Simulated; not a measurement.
# F6PdNi, PBE +U: a self-consistent calculation at fixed positions

Program: an electronic-structure code (development build), plane waves with its own PAW datasets. The cell is a crystal's, with a point defect. It was generated, and needn't be a real material.

## Input

Lengths are in Å, energies in eV and positions fractional. Keys for the starting density, mixing and convergence are left out.

```yaml
crystal:
  lattice:
    - [2.390569, 4.263673, -0.053601]
    - [-2.405697, 4.272407, 0.009725]
    - [-0.052095, -2.868217, 4.520742]
  atoms:
    - { symbol: F, position: [0.240615, 0.609622, 0.776328] }
    - { symbol: F, position: [0.884742, 0.256225, 0.745937] }
    - { symbol: Pd, position: [0.634191, 0.896796, 0.773487] }
    - { symbol: F, position: [0.740036, 0.398721, 0.230164] }
    - { symbol: F, position: [0.068582, 0.753791, 0.231502] }
    - { symbol: F, position: [0.381884, 0.074961, 0.212895] }
    - { symbol: Ni, position: [0.5258, 0.491783, 0.505345] }
    - { symbol: F, position: [0.975267, 0.990387, 0.975491] }
kpoints:
  mp_grid: { grid: [5, 5, 4], shift: [0.5, 0.5, 0.5] }
magnetization:
  spin_polarized: true
scf:
  occupations: { method: cold, width: 0.0639 }
hamiltonian:
  pseudopotentials: { kind: paw }
  xc: pbe
  hubbard:
    projectors: all-electron-ortho-atomic
    sites:
      - { species: Ni, l: d, u_eff: 3.01 }
      - { species: Pd, l: d, u_eff: 3.41 }
    double_counting: amf
total_charge: 1
basis:
  ecutwfc: 420
```

## Result

- Free energy: -17653.0587 eV per cell, -2206.6323 eV per atom (its zero depends on the PAW datasets)
- Energy extrapolated to zero smearing: -17653.0591 eV per cell
- Valence electrons: 77
- k-points at the start of the run: 50
- Spin: collinear
- Total spin moment of the cell: about -1.0 μB

Electrons near each atom are the smooth valence density's integral over a sphere (radii in Å: F 0.96, Pd 1.40, Ni 1.38). The spheres may overlap, only waves up to 11 Å⁻¹ are summed, and the values aren't ionic charges. The spin moments are the program's own, from other spheres that don't overlap.

| Atom | Electrons | Spin moment, μB |
|---|---|---|
| F 1 | 6.50 | -0.33 |
| F 2 | 6.61 | -0.10 |
| Pd 3 | 17.73 | 0.05 |
| F 4 | 6.52 | -0.17 |
| F 5 | 6.48 | -0.37 |
| F 6 | 6.49 | -0.09 |
| Ni 7 | 18.19 | 0.50 |
| F 8 | 6.70 | -0.47 |

Long-wave Fourier components of the smooth valence density, as its integral over the cell times exp(-iG·r), in electrons:

| h k l | d, Å | Re | Im |
|---|---|---|---|
| 0 0 1 | 4.505 | -3.43 | 9.41 |
| 1 1 -1 | 4.082 | -7.48 | 9.22 |
| 0 1 0 | 4.020 | -2.50 | 5.33 |
| 1 0 0 | 3.957 | -12.2 | 10.9 |
| 1 0 -1 | 3.596 | 26.1 | 2.42 |
| 1 1 0 | 3.592 | 14.9 | 1.39 |
| 0 1 -1 | 3.532 | 26.7 | -2.57 |
| 1 1 -2 | 2.662 | 22.8 | -0.98 |
| 0 1 1 | 2.652 | 13.7 | 6.02 |
| 1 0 1 | 2.591 | 8.81 | -4.46 |
| 1 2 -1 | 2.451 | 0.16 | 3.59 |
| 2 1 -1 | 2.443 | -2.76 | -5.79 |
| 1 -1 0 | 2.397 | 3.11 | 1.63 |
| 1 0 -2 | 2.298 | -4.78 | -3.45 |

This state isn't known to be the ground state.
